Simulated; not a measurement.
# H3CaNi, PBE: a self-consistent calculation at fixed positions

Program: an electronic-structure code (development build), plane waves with its own PAW datasets. The cell is disordered. It was generated, and needn't be a real material.

## Input

Lengths are in Å, energies in eV and positions fractional. Keys for the starting density, mixing and convergence are left out.

```yaml
crystal:
  lattice:
    - [3.385875, 0.216986, 0.407058]
    - [0.686808, 3.699508, 0.378397]
    - [-0.05267, 0.290942, 3.84069]
  atoms:
    - { symbol: H, position: [0.328631, 0.18831, 0.002202] }
    - { symbol: H, position: [0.763739, 0.379449, 0.541604] }
    - { symbol: H, position: [0.763962, 0.285886, 0.175598] }
    - { symbol: Ca, position: [0.078219, 0.716579, 0.158798] }
    - { symbol: Ni, position: [0.43494, 0.064125, 0.565726] }
kpoints:
  mp_grid: { grid: [6, 5, 5], shift: [0.5, 0.5, 0.0] }
magnetization:
  spin_polarized: false
scf:
  occupations: { method: fermi_dirac }
  lower_state_search: "off"
hamiltonian:
  pseudopotentials: { kind: paw }
  xc: pbe
basis:
  ecutwfc: 420
```

## Result

- Free energy: -7702.6161 eV per cell, -1540.5232 eV per atom (its zero depends on the PAW datasets)
- Energy extrapolated to zero smearing: -7702.5895 eV per cell
- Valence electrons: 31
- k-points at the start of the run: 75
- Spin: not polarised

Electrons near each atom are the smooth valence density's integral over a sphere (radii in Å: H 0.66, Ca 1.40, Ni 1.38). The spheres may overlap, only waves up to 11 Å⁻¹ are summed, and the values aren't ionic charges.

| Atom | Electrons |
|---|---|
| H 1 | 0.64 |
| H 2 | 0.57 |
| H 3 | 0.62 |
| Ca 4 | 8.75 |
| Ni 5 | 17.53 |

Long-wave Fourier components of the smooth valence density, as its integral over the cell times exp(-iG·r), in electrons:

| h k l | d, Å | Re | Im |
|---|---|---|---|
| 0 0 1 | 3.786 | -9.66 | -0.11 |
| 0 1 0 | 3.617 | 11.8 | -1.39 |
| 1 0 0 | 3.297 | -7.88 | -7.76 |
| 0 1 1 | 2.835 | -5.10 | 12.9 |
| 1 1 0 | 2.793 | -11.3 | 4.37 |
| 1 0 1 | 2.577 | 13.0 | -5.84 |
| 1 1 1 | 2.462 | 15.0 | -3.52 |
| 0 1 -1 | 2.440 | -15.5 | 1.06 |
| 1 0 -1 | 2.405 | 11.6 | 10.3 |
| 1 -1 0 | 2.189 | -10.9 | -12.1 |
| 1 1 -1 | 2.081 | 6.90 | 7.89 |
| 1 -1 -1 | 1.932 | 4.75 | 5.90 |
| 0 0 2 | 1.893 | 5.89 | -10.9 |
| 1 -1 1 | 1.860 | 6.18 | 4.39 |

This state isn't known to be the ground state.
